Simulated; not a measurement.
# CoMn, PBE: a self-consistent calculation at fixed positions

Program: an electronic-structure code (development build), plane waves with its own PAW datasets. The cell is a known structure type with other elements put in, at an estimated volume, with no exact symmetry. It was generated, and needn't be a real material.

## Input

Lengths are in Å, energies in eV and positions fractional. Keys for the starting density, mixing and convergence are left out.

```yaml
crystal:
  lattice:
    - [2.50544616, -0.08990645, 0.01409258]
    - [-1.17940387, 2.18155959, -0.06190626]
    - [-0.05664304, 0.09059776, 4.19350168]
  atoms:
    - { symbol: Co, position: [0.344404818, 0.712258344, 0.253838267], spin: 2.09, spin_axis: [0.0, 0.0, 1.0] }
    - { symbol: Mn, position: [0.678626866, 0.343795237, 0.749489805], spin: 3.13, spin_axis: [1.0, 0.0, 0.0] }
kpoints:
  mp_grid: { grid: [8, 8, 4], shift: [0.0, 0.0, 0.0] }
magnetization:
  noncollinear: true
  spin_orbit: false
scf:
  occupations: { method: fermi_dirac }
hamiltonian:
  pseudopotentials: { kind: paw }
  xc: pbe
basis:
  ecutwfc: 420
```

## Result

The moments were held by a constraint that the input above leaves out: spin_locking {"lock_directions": true}.

- Free energy: -9024.8041 eV per cell, -4512.4021 eV per atom (its zero depends on the PAW datasets)
- Energy extrapolated to zero smearing: -9024.7521 eV per cell
- Valence electrons: 32
- k-points at the start of the run: 132
- Spin: spinor wavefunctions
- Total spin moment of the cell: about (0.0, 0.0, 0.6) μB

Electrons near each atom are the smooth valence density's integral over a sphere (radii in Å: Co 1.39, Mn 1.40). The spheres may overlap, only waves up to 11 Å⁻¹ are summed, and the values aren't ionic charges. The spin moments are the program's own, under a smooth weight round each atom that overlaps its neighbours', so an atom can show some of a neighbour's spin and they needn't add up to the total.

| Atom | Electrons | Spin moment (x, y, z), μB |
|---|---|---|
| Co 1 | 17.10 | 0.00, 0.00, 0.56 |
| Mn 2 | 15.04 | 0.00, 0.00, 0.00 |

Long-wave Fourier components of the smooth valence density, as its integral over the cell times exp(-iG·r), in electrons:

| h k l | d, Å | Re | Im |
|---|---|---|---|
| 0 0 1 | 4.195 | -0.39 | -2.14 |
| 1 -1 0 | 2.164 | -10.9 | 0.60 |
| 1 0 0 | 2.161 | -9.14 | -1.21 |
| 0 1 0 | 2.139 | -6.75 | 3.20 |
| 0 0 2 | 2.097 | -17.7 | 0.43 |
| 1 0 -1 | 1.929 | 14.2 | -1.90 |
| 1 -1 -1 | 1.928 | -12.8 | -2.73 |
| 1 -1 1 | 1.919 | 13.0 | 2.44 |
| 1 0 1 | 1.914 | -13.8 | 2.21 |
| 0 1 -1 | 1.909 | -14.6 | 1.57 |
| 0 1 1 | 1.902 | 14.7 | -1.95 |
| 1 0 -2 | 1.512 | 5.94 | 1.36 |
| 1 -1 -2 | 1.510 | 7.73 | -0.53 |
| 1 -1 2 | 1.502 | 7.12 | -0.96 |
